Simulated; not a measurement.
# Al2LaHg2, BLYP with spin-orbit coupling: a self-consistent calculation at fixed positions

Program: an electronic-structure code (development build), plane waves with its own PAW datasets. The cell is a known structure type with other elements put in, at an estimated volume. It was generated, and needn't be a real material.

## Input

Lengths are in Å, energies in eV and positions fractional. Keys for the starting density, mixing and convergence are left out.

```yaml
crystal:
  lattice:
    - [0.0, 4.601637, 0.0]
    - [4.601637, 0.0, 0.0]
    - [2.300818, 2.300818, -5.904826]
  atoms:
    - { symbol: Al, position: [0.75, 0.25, 0.5] }
    - { symbol: Al, position: [0.25, 0.75, 0.5] }
    - { symbol: La, position: [0.0, 0.0, 0.0] }
    - { symbol: Hg, position: [0.378, 0.378, 0.244] }
    - { symbol: Hg, position: [0.622, 0.622, 0.756] }
kpoints:
  mp_grid: { grid: [4, 4, 3], shift: [0.0, 0.0, 0.5] }
magnetization:
  noncollinear: true
  spin_orbit: true
scf:
  occupations: { method: fermi_dirac, width: 0.0302 }
hamiltonian:
  pseudopotentials: { kind: paw_fr }
  xc: blyp
basis:
  ecutwfc: 420
```

## Result

- Free energy: -35121.3794 eV per cell, -7024.2759 eV per atom (its zero depends on the PAW datasets)
- Energy extrapolated to zero smearing: -35121.3767 eV per cell
- Valence electrons: 57
- k-points at the start of the run: 17
- Spin: spinor wavefunctions, with every site's spin moment under 0.01 μB

Electrons near each atom are the smooth valence density's integral over a sphere (radii in Å: Al 1.40, La 1.40, Hg 1.40). The spheres may overlap, only waves up to 11 Å⁻¹ are summed, and the values aren't ionic charges.

| Atom | Electrons |
|---|---|
| Al 1 | 1.97 |
| Al 2 | 1.97 |
| La 3 | 8.10 |
| Hg 4 | 18.77 |
| Hg 5 | 18.77 |

Long-wave Fourier components of the smooth valence density, as its integral over the cell times exp(-iG·r), in electrons:

| h k l | d, Å | Re | Im |
|---|---|---|---|
| 0 0 1 | 5.905 | 5.47 | 0.00 |
| 0 1 0 | 4.288 | -16.3 | 0.00 |
| 0 1 1 | 4.288 | -16.3 | 0.00 |
| 1 0 1 | 4.288 | -16.3 | 0.00 |
| 1 0 0 | 4.288 | -16.3 | 0.00 |
| 1 1 1 | 3.254 | 29.7 | 0.00 |
| 1 -1 0 | 3.254 | 29.7 | 0.00 |
| 0 1 2 | 2.991 | 20.6 | 0.00 |
| 1 0 2 | 2.991 | 20.6 | 0.00 |
| 0 1 -1 | 2.991 | 20.6 | 0.00 |
| 1 0 -1 | 2.991 | 20.6 | 0.00 |
| 0 0 2 | 2.952 | -19.9 | 0.00 |
| 1 1 2 | 2.850 | 5.26 | 0.00 |
| 1 -1 1 | 2.850 | 5.26 | 0.00 |

This state isn't known to be the ground state.
